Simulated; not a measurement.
# Pd10Bi6, a composed functional: a self-consistent calculation at fixed positions

Program: an electronic-structure code (development build), plane waves with its own PAW datasets. The cell is a known structure type with other elements put in, then strained and with its atoms displaced. It was generated, and needn't be a real material.

## Input

Lengths are in Å, energies in eV and positions fractional. Keys for the starting density, mixing and convergence are left out.

```yaml
crystal:
  lattice:
    - [11.719963, 0.302202, -0.034396]
    - [0.153569, 5.700975, -0.093473]
    - [-0.013231, -0.070756, 4.570412]
  atoms:
    - { symbol: Pd, position: [0.267574, 0.061133, 0.024579] }
    - { symbol: Pd, position: [0.745763, 0.890417, 0.000326] }
    - { symbol: Pd, position: [0.73416, 0.439583, 0.000967] }
    - { symbol: Pd, position: [0.237066, 0.549061, 0.067223] }
    - { symbol: Bi, position: [0.136525, 0.417385, 0.45907] }
    - { symbol: Bi, position: [0.860344, 0.681181, 0.535032] }
    - { symbol: Bi, position: [0.647449, 0.139399, 0.479795] }
    - { symbol: Bi, position: [0.344884, 0.834391, 0.515899] }
    - { symbol: Pd, position: [0.999943, 0.43133, 0.971395] }
    - { symbol: Pd, position: [0.495394, 0.988064, 0.001163] }
    - { symbol: Pd, position: [0.370537, 0.323354, 0.508046] }
    - { symbol: Pd, position: [0.587473, 0.668541, 0.455494] }
    - { symbol: Pd, position: [0.874208, 0.155763, 0.471685] }
    - { symbol: Pd, position: [0.088183, 0.806703, 0.501799] }
    - { symbol: Bi, position: [0.004984, 0.962549, 0.991725] }
    - { symbol: Bi, position: [0.531279, 0.486183, 0.045875] }
kpoints:
  mp_grid: { grid: [2, 3, 4], shift: [0.0, 0.5, 0.5] }
magnetization:
  spin_polarized: false
scf:
  occupations: { method: methfessel_paxton, width: 0.1887 }
  lower_state_search: "off"
hamiltonian:
  pseudopotentials: { kind: paw }
  xc:
    exchange: { pbe: { weight: 1.0, kappa: 0.674, mu: 0.2127 } }
    correlation: pbe
basis:
  ecutwfc: 420
```

## Result

- Free energy: -143924.2076 eV per cell, -8995.2630 eV per atom (its zero depends on the PAW datasets)
- Energy extrapolated to zero smearing: -143924.2124 eV per cell
- Valence electrons: 270
- k-points at the start of the run: 12
- Spin: not polarised

Electrons near each atom are the smooth valence density's integral over a sphere (radii in Å: Pd 1.40, Bi 1.40). The spheres may overlap, only waves up to 11 Å⁻¹ are summed, and the values aren't ionic charges.

| Atom | Electrons |
|---|---|
| Pd 1 | 17.27 |
| Pd 2 | 17.33 |
| Pd 3 | 17.44 |
| Pd 4 | 17.49 |
| Bi 5 | 13.34 |
| Bi 6 | 12.91 |
| Bi 7 | 12.92 |
| Bi 8 | 12.89 |
| Pd 9 | 17.33 |
| Pd 10 | 17.27 |
| Pd 11 | 17.24 |
| Pd 12 | 17.63 |
| Pd 13 | 17.31 |
| Pd 14 | 17.75 |
| Bi 15 | 12.97 |
| Bi 16 | 13.30 |

Long-wave Fourier components of the smooth valence density, as its integral over the cell times exp(-iG·r), in electrons:

| h k l | d, Å | Re | Im |
|---|---|---|---|
| 1 0 0 | 11.707 | -0.33 | 1.34 |
| 2 0 0 | 5.854 | -6.04 | -4.69 |
| 0 1 0 | 5.693 | -3.92 | 6.85 |
| 1 1 0 | 5.229 | -6.35 | 5.86 |
| 1 -1 0 | 5.017 | -1.79 | 2.86 |
| 0 0 1 | 4.569 | 7.05 | -15.0 |
| 1 0 -1 | 4.263 | 1.18 | -3.55 |
| 1 0 1 | 4.250 | -8.28 | 10.7 |
| 2 1 0 | 4.193 | 20.1 | 22.1 |
| 2 -1 0 | 3.978 | -16.3 | 13.4 |
| 3 0 0 | 3.902 | 10.4 | 4.49 |
| 0 1 -1 | 3.619 | 2.84 | -11.8 |
| 2 0 -1 | 3.610 | 0.45 | -14.6 |
| 2 0 1 | 3.594 | -18.0 | -2.36 |

This state isn't known to be the ground state.
